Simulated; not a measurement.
# Dy2Pb2C2N4, PBE: a self-consistent calculation at fixed positions

Program: an electronic-structure code (development build), plane waves with its own PAW datasets. The cell is a stack of two films. It was generated, and needn't be a real material.

## Input

Lengths are in Å, energies in eV and positions fractional. Keys for the starting density, mixing and convergence are left out.

```yaml
crystal:
  lattice:
    - [3.642357, -0.00197, 0.015258]
    - [-1.819468, -3.212704, -0.00626]
    - [0.069414, -0.007192, 16.609882]
  atoms:
    - { symbol: Dy, position: [0.553286, 0.301099, 0.248674] }
    - { symbol: Dy, position: [0.274918, 0.634495, 0.075952] }
    - { symbol: Pb, position: [0.02604, 0.70089, 0.385183] }
    - { symbol: Pb, position: [0.41713, 0.426748, 0.694025] }
    - { symbol: C, position: [0.730438, 0.129553, 0.543534] }
    - { symbol: C, position: [0.020896, 0.732702, 0.862193] }
    - { symbol: "N", position: [0.693762, 0.009365, 0.459701] }
    - { symbol: "N", position: [0.043764, 0.785986, 0.772977] }
    - { symbol: "N", position: [0.70075, 0.147104, 0.619403] }
    - { symbol: "N", position: [0.015001, 0.762753, 0.928636] }
kpoints:
  mp_grid: { grid: [6, 6, 1], shift: [0.5, 0.5, 0.0] }
magnetization:
  spin_polarized: false
scf:
  occupations: { method: fermi_dirac }
  lower_state_search: "off"
hamiltonian:
  pseudopotentials: { kind: paw }
  xc: pbe
basis:
  ecutwfc: 420
```

## Result

- Free energy: -47049.2116 eV per cell, -4704.9212 eV per atom (its zero depends on the PAW datasets)
- Energy extrapolated to zero smearing: -47048.4302 eV per cell
- Valence electrons: 96
- k-points at the start of the run: 18
- Spin: not polarised

Electrons near each atom are the smooth valence density's integral over a sphere (radii in Å: Dy 1.40, Pb 1.40, C 1.06, N 1.02). The spheres may overlap, only waves up to 11 Å⁻¹ are summed, and the values aren't ionic charges.

| Atom | Electrons |
|---|---|
| Dy 1 | 17.99 |
| Dy 2 | 17.83 |
| Pb 3 | 12.07 |
| Pb 4 | 12.04 |
| C 5 | 4.52 |
| C 6 | 4.99 |
| N 7 | 4.90 |
| N 8 | 4.86 |
| N 9 | 5.24 |
| N 10 | 5.47 |

Long-wave Fourier components of the smooth valence density, as its integral over the cell times exp(-iG·r), in electrons:

| h k l | d, Å | Re | Im |
|---|---|---|---|
| 0 0 1 | 16.609 | -1.81 | -11.6 |
| 0 0 2 | 8.305 | -10.5 | -6.60 |
| 0 0 3 | 5.537 | 11.6 | -9.89 |
| 0 0 4 | 4.152 | 1.49 | -0.57 |
| 0 0 5 | 3.322 | -9.66 | -20.2 |
| 0 1 0 | 3.214 | -14.4 | 6.07 |
| 1 0 0 | 3.170 | -6.80 | -6.51 |
| 1 -1 0 | 3.167 | -11.6 | -13.0 |
| 0 1 1 | 3.156 | -13.8 | 18.1 |
| 0 1 -1 | 3.155 | -5.63 | 8.44 |
| 1 0 1 | 3.119 | 2.53 | -9.57 |
| 1 -1 1 | 3.115 | -9.48 | 14.0 |
| 1 0 -1 | 3.110 | 1.58 | -25.3 |
| 1 -1 -1 | 3.107 | 4.86 | -7.10 |

This state isn't known to be the ground state.
